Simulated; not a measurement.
# Cd6Cu4Cs2, r2SCAN: a self-consistent calculation at fixed positions

Program: an electronic-structure code (development build), plane waves with its own PAW datasets. The cell is a slab in vacuum. It was generated, and needn't be a real material.

## Input

Lengths are in Å, energies in eV and positions fractional. Keys for the starting density, mixing and convergence are left out.

```yaml
crystal:
  lattice:
    - [9.596494, 0.0, 0.0]
    - [-1.695538, 9.127779, 0.0]
    - [0.0, 0.0, 14.476098]
  atoms:
    - { symbol: Cd, position: [0.791106, 0.440326, 0.043084] }
    - { symbol: Cd, position: [0.920852, 0.841702, 0.194372] }
    - { symbol: Cd, position: [0.391728, 0.363499, 0.164824] }
    - { symbol: Cd, position: [0.303378, 0.927628, 0.065192] }
    - { symbol: Cd, position: [0.66779, 0.090703, 0.18267] }
    - { symbol: Cd, position: [0.043843, 0.190396, 0.070472] }
    - { symbol: Cu, position: [0.640954, 0.365852, 0.167586] }
    - { symbol: Cu, position: [0.916952, 0.092566, 0.185461] }
    - { symbol: Cu, position: [0.060233, 0.92612, 0.082529] }
    - { symbol: Cu, position: [0.785924, 0.208143, 0.0525] }
    - { symbol: Cs, position: [0.102936, 0.543349, 0.183433] }
    - { symbol: Cs, position: [0.603615, 0.737369, 0.063867] }
kpoints:
  mp_grid: { grid: [2, 2, 1], shift: [0.5, 0.5, 0.0] }
magnetization:
  spin_polarized: false
scf:
  occupations: { method: fermi_dirac }
  lower_state_search: "off"
hamiltonian:
  pseudopotentials: { kind: paw }
  xc: r2scan
basis:
  ecutwfc: 500
```

## Result

- Free energy: -87494.1955 eV per cell, -7291.1830 eV per atom (its zero depends on the PAW datasets)
- Energy extrapolated to zero smearing: -87494.0518 eV per cell
- Valence electrons: 214
- k-points at the start of the run: 2
- Spin: not polarised

Electrons near each atom are the smooth valence density's integral over a sphere (radii in Å: Cd 1.40, Cu 1.40, Cs 1.40). The spheres may overlap, only waves up to 11 Å⁻¹ are summed, and the values aren't ionic charges.

| Atom | Electrons |
|---|---|
| Cd 1 | 18.99 |
| Cd 2 | 18.98 |
| Cd 3 | 18.72 |
| Cd 4 | 18.73 |
| Cd 5 | 18.84 |
| Cd 6 | 18.97 |
| Cu 7 | 18.54 |
| Cu 8 | 18.92 |
| Cu 9 | 18.84 |
| Cu 10 | 18.83 |
| Cs 11 | 6.69 |
| Cs 12 | 6.69 |

Long-wave Fourier components of the smooth valence density, as its integral over the cell times exp(-iG·r), in electrons:

| h k l | d, Å | Re | Im |
|---|---|---|---|
| 0 0 1 | 14.476 | 141 | -135 |
| 1 0 0 | 9.435 | 35.2 | 43.7 |
| 0 1 0 | 9.128 | 36.7 | -48.8 |
| 1 0 1 | 7.904 | 55.3 | 5.86 |
| 1 0 -1 | 7.904 | -3.69 | 42.4 |
| 0 1 1 | 7.721 | -6.91 | -58.2 |
| 0 1 -1 | 7.721 | 54.2 | -8.68 |
| 1 -1 0 | 7.256 | 4.74 | -15.7 |
| 0 0 2 | 7.238 | 6.88 | -145 |
| 1 -1 1 | 6.487 | -11.9 | -28.7 |
| 1 -1 -1 | 6.487 | 0.75 | -0.12 |
| 1 1 0 | 6.033 | 72.1 | 0.30 |
| 1 0 2 | 5.743 | 33.7 | -29.3 |
| 1 0 -2 | 5.743 | -12.0 | 12.0 |

This state isn't known to be the ground state.
